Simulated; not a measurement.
# NaScSe2, r2SCAN: a self-consistent calculation at fixed positions

Program: an electronic-structure code (development build), plane waves with its own PAW datasets. The cell matches entry 7062019 of the Crystallography Open Database, at 1.009 times its volume per atom.

## Input

Lengths are in Å, energies in eV and positions fractional. Keys for the starting density, mixing and convergence are left out.

```yaml
crystal:
  lattice:
    - [1.965525, 3.404389, 0.0]
    - [-1.965525, 3.404389, 0.0]
    - [0.0, -2.26959, 6.923718]
  atoms:
    - { symbol: Na, position: [0.0, 0.0, 0.0] }
    - { symbol: Sc, position: [0.5, 0.5, 0.5] }
    - { symbol: Se, position: [0.23958, 0.23958, 0.71874] }
    - { symbol: Se, position: [0.76042, 0.76042, 0.28126] }
kpoints:
  mp_grid: { grid: [5, 5, 3], shift: [0.5, 0.5, 0.5] }
magnetization:
  spin_polarized: false
scf:
  occupations: { method: fermi_dirac }
  lower_state_search: "off"
hamiltonian:
  pseudopotentials: { kind: paw }
  xc: r2scan
basis:
  ecutwfc: 500
```

## Result

- Free energy: -14592.8527 eV per cell, -3648.2132 eV per atom (its zero depends on the PAW datasets)
- Energy extrapolated to zero smearing: -14592.8527 eV per cell
- Valence electrons: 52
- k-points at the start of the run: 24
- Spin: not polarised

Electrons near each atom are the smooth valence density's integral over a sphere (radii in Å: Na 1.40, Sc 1.40, Se 1.40). The spheres may overlap, only waves up to 11 Å⁻¹ are summed, and the values aren't ionic charges.

| Atom | Electrons |
|---|---|
| Na 1 | 8.22 |
| Sc 2 | 9.45 |
| Se 3 | 15.15 |
| Se 4 | 15.15 |

Long-wave Fourier components of the smooth valence density, as its integral over the cell times exp(-iG·r), in electrons:

| h k l | d, Å | Re | Im |
|---|---|---|---|
| 0 0 1 | 6.924 | -7.07 | 0.00 |
| 0 0 2 | 3.462 | -8.11 | 0.00 |
| 1 0 0 | 3.360 | 1.68 | 0.00 |
| 0 1 0 | 3.360 | 1.68 | 0.00 |
| 1 1 -1 | 3.360 | 1.68 | 0.00 |
| 1 0 -1 | 3.235 | -9.33 | 0.00 |
| 0 1 -1 | 3.235 | -9.33 | 0.00 |
| 1 1 0 | 3.235 | -9.33 | 0.00 |
| 0 1 1 | 2.847 | 32.9 | 0.00 |
| 1 0 1 | 2.847 | 32.9 | 0.00 |
| 1 1 -2 | 2.847 | 32.9 | 0.00 |
| 1 0 -2 | 2.633 | 7.17 | 0.00 |
| 0 1 -2 | 2.633 | 7.17 | 0.00 |
| 1 1 1 | 2.633 | 7.16 | 0.00 |

This state isn't known to be the ground state.
